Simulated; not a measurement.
# CaF6Ti, PBE: a self-consistent calculation at fixed positions

Program: an electronic-structure code (development build), plane waves with its own PAW datasets. The cell is strained, with displaced atoms. It was generated, and needn't be a real material.

## Input

Lengths are in Å, energies in eV and positions fractional. Keys for the starting density, mixing and convergence are left out.

```yaml
crystal:
  lattice:
    - [2.959713, 1.712294, 4.71325]
    - [-2.827914, 1.598756, 4.672682]
    - [-2.99214, -5.04031, -0.014289]
  atoms:
    - { symbol: Ca, position: [0.985699, 0.51913, 0.485706] }
    - { symbol: F, position: [0.474428, 0.710338, 0.228095] }
    - { symbol: F, position: [0.970272, 0.242303, 0.723837] }
    - { symbol: F, position: [0.956931, 0.249023, 0.234043] }
    - { symbol: F, position: [0.515123, 0.295483, 0.749078] }
    - { symbol: F, position: [0.040739, 0.768757, 0.771529] }
    - { symbol: F, position: [0.048056, 0.76165, 0.283906] }
    - { symbol: Ti, position: [0.004807, 0.00163, 0.001756] }
kpoints:
  mp_grid: { grid: [5, 4, 4], shift: [0.5, 0.0, 0.0] }
magnetization:
  spin_polarized: false
scf:
  occupations: { method: fermi_dirac }
  lower_state_search: "off"
hamiltonian:
  pseudopotentials: { kind: paw }
  xc: pbe
basis:
  ecutwfc: 420
```

## Result

- Free energy: -9177.7825 eV per cell, -1147.2228 eV per atom (its zero depends on the PAW datasets)
- Energy extrapolated to zero smearing: -9177.7825 eV per cell
- Valence electrons: 64
- k-points at the start of the run: 42
- Spin: not polarised

Electrons near each atom are the smooth valence density's integral over a sphere (radii in Å: Ca 1.40, F 0.96, Ti 1.40). The spheres may overlap, only waves up to 11 Å⁻¹ are summed, and the values aren't ionic charges.

| Atom | Electrons |
|---|---|
| Ca 1 | 8.88 |
| F 2 | 6.72 |
| F 3 | 6.71 |
| F 4 | 6.71 |
| F 5 | 6.70 |
| F 6 | 6.71 |
| F 7 | 6.72 |
| Ti 8 | 11.46 |

Long-wave Fourier components of the smooth valence density, as its integral over the cell times exp(-iG·r), in electrons:

| h k l | d, Å | Re | Im |
|---|---|---|---|
| 1 0 -1 | 4.803 | 1.26 | -0.25 |
| 0 0 1 | 4.700 | 1.58 | -0.65 |
| 1 1 0 | 4.695 | 14.6 | -0.54 |
| 0 1 0 | 4.624 | -0.19 | 0.75 |
| 0 1 1 | 4.104 | 27.0 | 0.70 |
| 1 1 -1 | 4.061 | 26.8 | -1.56 |
| 1 0 0 | 4.058 | 27.0 | -0.65 |
| 1 0 -2 | 2.930 | 1.57 | -2.13 |
| 2 1 -1 | 2.911 | 2.27 | 0.48 |
| 1 -1 -1 | 2.892 | 1.76 | -0.28 |
| 1 1 1 | 2.879 | 2.46 | -1.11 |
| 1 2 0 | 2.845 | 0.83 | 0.66 |
| 0 1 -1 | 2.832 | 1.64 | -0.73 |
| 1 -1 -2 | 2.499 | -3.61 | 0.03 |

This state isn't known to be the ground state.
